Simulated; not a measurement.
# CuHg2Ti, PBE: a self-consistent calculation at fixed positions

Program: an electronic-structure code (development build), plane waves with its own PAW datasets. The cell is strained, with displaced atoms. It was generated, and needn't be a real material.

## Input

Lengths are in Å, energies in eV and positions fractional. Keys for the starting density, mixing and convergence are left out.

```yaml
crystal:
  lattice:
    - [0.040088, 3.093588, 3.108322]
    - [3.07704, 0.037161, 3.111249]
    - [3.09793, 3.117405, 0.016271]
  atoms:
    - { symbol: Cu, position: [0.493171, 0.48417, 0.489589] }
    - { symbol: Hg, position: [0.750144, 0.789301, 0.746109] }
    - { symbol: Hg, position: [0.009336, 0.013095, 0.969123] }
    - { symbol: Ti, position: [0.260306, 0.254198, 0.250951] }
kpoints:
  mp_grid: { grid: [5, 5, 5], shift: [0.0, 0.0, 0.0] }
magnetization:
  spin_polarized: false
scf:
  occupations: { method: fermi_dirac }
  lower_state_search: "off"
hamiltonian:
  pseudopotentials: { kind: paw }
  xc: pbe
basis:
  ecutwfc: 420
```

## Result

- Free energy: -36749.6592 eV per cell, -9187.4148 eV per atom (its zero depends on the PAW datasets)
- Energy extrapolated to zero smearing: -36749.6213 eV per cell
- Valence electrons: 71
- k-points at the start of the run: 63
- Spin: not polarised

Electrons near each atom are the smooth valence density's integral over a sphere (radii in Å: Cu 1.40, Hg 1.40, Ti 1.40). The spheres may overlap, only waves up to 11 Å⁻¹ are summed, and the values aren't ionic charges.

| Atom | Electrons |
|---|---|
| Cu 1 | 18.89 |
| Hg 2 | 19.08 |
| Hg 3 | 19.13 |
| Ti 4 | 11.10 |

Long-wave Fourier components of the smooth valence density, as its integral over the cell times exp(-iG·r), in electrons:

| h k l | d, Å | Re | Im |
|---|---|---|---|
| 1 1 1 | 3.599 | -3.47 | -8.08 |
| 0 0 1 | 3.574 | -2.11 | 7.58 |
| 0 1 0 | 3.541 | 1.76 | 2.72 |
| 1 0 0 | 3.536 | -2.05 | 4.38 |
| 1 1 0 | 3.102 | 7.44 | 4.14 |
| 1 0 1 | 3.086 | 7.12 | 3.57 |
| 0 1 1 | 3.067 | 7.34 | 6.90 |
| 1 1 2 | 2.197 | 34.4 | 3.16 |
| 2 1 1 | 2.192 | 34.5 | 0.14 |
| 1 2 1 | 2.188 | 33.6 | -1.23 |
| 0 1 -1 | 2.183 | 34.4 | -4.45 |
| 1 0 -1 | 2.174 | 34.6 | -2.99 |
| 1 -1 0 | 2.154 | 34.2 | 1.42 |
| 2 2 1 | 1.876 | -0.90 | -2.51 |

This state isn't known to be the ground state.
